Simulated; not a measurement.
# Si2La6B, a composed functional: a self-consistent calculation at fixed positions

Program: an electronic-structure code (development build), plane waves with its own PAW datasets. The cell is a known structure type with other elements put in, at an estimated volume. It was generated, and needn't be a real material.

## Input

Lengths are in Å, energies in eV and positions fractional. Keys for the starting density, mixing and convergence are left out.

```yaml
crystal:
  lattice:
    - [4.166056, 7.215818, 0.0]
    - [-4.166056, 7.215818, 0.0]
    - [0.0, 0.0, 4.088829]
  atoms:
    - { symbol: Si, position: [0.3333, 0.3334, 0.5] }
    - { symbol: Si, position: [0.6667, 0.6666, 0.5] }
    - { symbol: La, position: [0.5996, 0.4004, 0.0] }
    - { symbol: La, position: [0.4004, 0.0, 0.0] }
    - { symbol: La, position: [0.0, 0.5996, 0.0] }
    - { symbol: La, position: [0.2418, 0.7582, 0.5] }
    - { symbol: La, position: [0.7582, 0.0, 0.5] }
    - { symbol: La, position: [0.0, 0.2418, 0.5] }
    - { symbol: B, position: [0.0, 0.0, 0.0] }
kpoints:
  mp_grid: { grid: [3, 3, 5], shift: [0.0, 0.0, 0.5] }
magnetization:
  spin_polarized: false
scf:
  occupations: { method: fermi_dirac }
  lower_state_search: "off"
hamiltonian:
  pseudopotentials: { kind: paw }
  xc:
    exchange: { pbe: { weight: 1.0, kappa: 0.904, mu: 0.2588 } }
    correlation: { pbe: { weight: 1.0, beta: 0.0401 } }
basis:
  ecutwfc: 420
```

## Result

- Free energy: -39291.0365 eV per cell, -4365.6707 eV per atom (its zero depends on the PAW datasets)
- Energy extrapolated to zero smearing: -39290.8521 eV per cell
- Valence electrons: 77
- k-points at the start of the run: 12
- Spin: not polarised

Electrons near each atom are the smooth valence density's integral over a sphere (radii in Å: Si 1.40, La 1.40, B 1.15). The spheres may overlap, only waves up to 11 Å⁻¹ are summed, and the values aren't ionic charges.

| Atom | Electrons |
|---|---|
| Si 1 | 3.20 |
| Si 2 | 3.20 |
| La 3 | 8.28 |
| La 4 | 8.28 |
| La 5 | 8.28 |
| La 6 | 8.36 |
| La 7 | 8.36 |
| La 8 | 8.36 |
| B 9 | 2.50 |

Long-wave Fourier components of the smooth valence density, as its integral over the cell times exp(-iG·r), in electrons:

| h k l | d, Å | Re | Im |
|---|---|---|---|
| 0 1 0 | 7.216 | 3.74 | 0.00 |
| 1 0 0 | 7.216 | 3.75 | 0.00 |
| 1 1 0 | 7.216 | 3.75 | 0.00 |
| 1 2 0 | 4.166 | -7.04 | -1.46 |
| 1 -1 0 | 4.166 | -7.04 | -1.46 |
| 2 1 0 | 4.166 | -7.04 | 1.46 |
| 0 0 1 | 4.089 | -2.36 | 0.00 |
| 0 2 0 | 3.608 | 3.50 | 0.00 |
| 2 0 0 | 3.608 | 3.49 | 0.00 |
| 2 2 0 | 3.608 | 3.49 | 0.00 |
| 0 1 1 | 3.557 | -5.39 | 0.00 |
| 0 1 -1 | 3.557 | -5.39 | 0.00 |
| 1 0 1 | 3.557 | -5.39 | 0.00 |
| 1 0 -1 | 3.557 | -5.39 | 0.00 |

This state isn't known to be the ground state.
